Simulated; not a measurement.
# V4Ru4, PBE: a self-consistent calculation at fixed positions

Program: an electronic-structure code (development build), plane waves with its own PAW datasets. The cell is disordered. It was generated, and needn't be a real material.

## Input

Lengths are in Å, energies in eV and positions fractional. Keys for the starting density, mixing and convergence are left out.

```yaml
crystal:
  lattice:
    - [5.054174, -0.220625, 2.474014]
    - [0.787976, 5.703896, 0.796539]
    - [-0.527493, 0.691163, 4.022592]
  atoms:
    - { symbol: V, position: [0.298612, 0.689368, 0.966777] }
    - { symbol: V, position: [0.113078, 0.112851, 0.757049] }
    - { symbol: V, position: [0.984065, 0.569576, 0.594195] }
    - { symbol: V, position: [0.591986, 0.028936, 0.642735] }
    - { symbol: Ru, position: [0.352607, 0.238285, 0.116277] }
    - { symbol: Ru, position: [0.455319, 0.468114, 0.488017] }
    - { symbol: Ru, position: [0.770252, 0.765311, 0.121241] }
    - { symbol: Ru, position: [0.894418, 0.330149, 0.226745] }
kpoints:
  mp_grid: { grid: [4, 3, 5], shift: [0.0, 0.0, 0.0] }
magnetization:
  spin_polarized: false
scf:
  occupations: { method: fermi_dirac }
  lower_state_search: "off"
hamiltonian:
  pseudopotentials: { kind: paw }
  xc: pbe
basis:
  ecutwfc: 420
```

## Result

- Free energy: -35160.9699 eV per cell, -4395.1212 eV per atom (its zero depends on the PAW datasets)
- Energy extrapolated to zero smearing: -35160.8005 eV per cell
- Valence electrons: 116
- k-points at the start of the run: 31
- Spin: not polarised

Electrons near each atom are the smooth valence density's integral over a sphere (radii in Å: V 1.40, Ru 1.40). The spheres may overlap, only waves up to 11 Å⁻¹ are summed, and the values aren't ionic charges.

| Atom | Electrons |
|---|---|
| V 1 | 12.42 |
| V 2 | 12.45 |
| V 3 | 12.43 |
| V 4 | 12.48 |
| Ru 5 | 15.48 |
| Ru 6 | 15.65 |
| Ru 7 | 15.36 |
| Ru 8 | 15.57 |

Long-wave Fourier components of the smooth valence density, as its integral over the cell times exp(-iG·r), in electrons:

| h k l | d, Å | Re | Im |
|---|---|---|---|
| 0 1 0 | 5.567 | -12.4 | -8.89 |
| 1 0 0 | 5.348 | -1.91 | -3.54 |
| 1 1 0 | 3.982 | -14.3 | 3.86 |
| 0 0 1 | 3.789 | 2.96 | -3.35 |
| 1 -1 0 | 3.742 | 5.94 | 2.40 |
| 1 0 1 | 3.608 | 14.4 | -6.37 |
| 0 1 1 | 3.580 | 3.53 | 20.2 |
| 1 1 1 | 3.513 | -5.94 | -2.47 |
| 0 1 -1 | 2.820 | 12.7 | -5.91 |
| 0 2 0 | 2.784 | -6.31 | -10.5 |
| 1 0 -1 | 2.748 | -7.40 | -7.44 |
| 1 -1 1 | 2.700 | 4.15 | -4.39 |
| 2 0 0 | 2.674 | 4.05 | 14.9 |
| 1 -1 -1 | 2.627 | 7.28 | 7.21 |

This state isn't known to be the ground state.
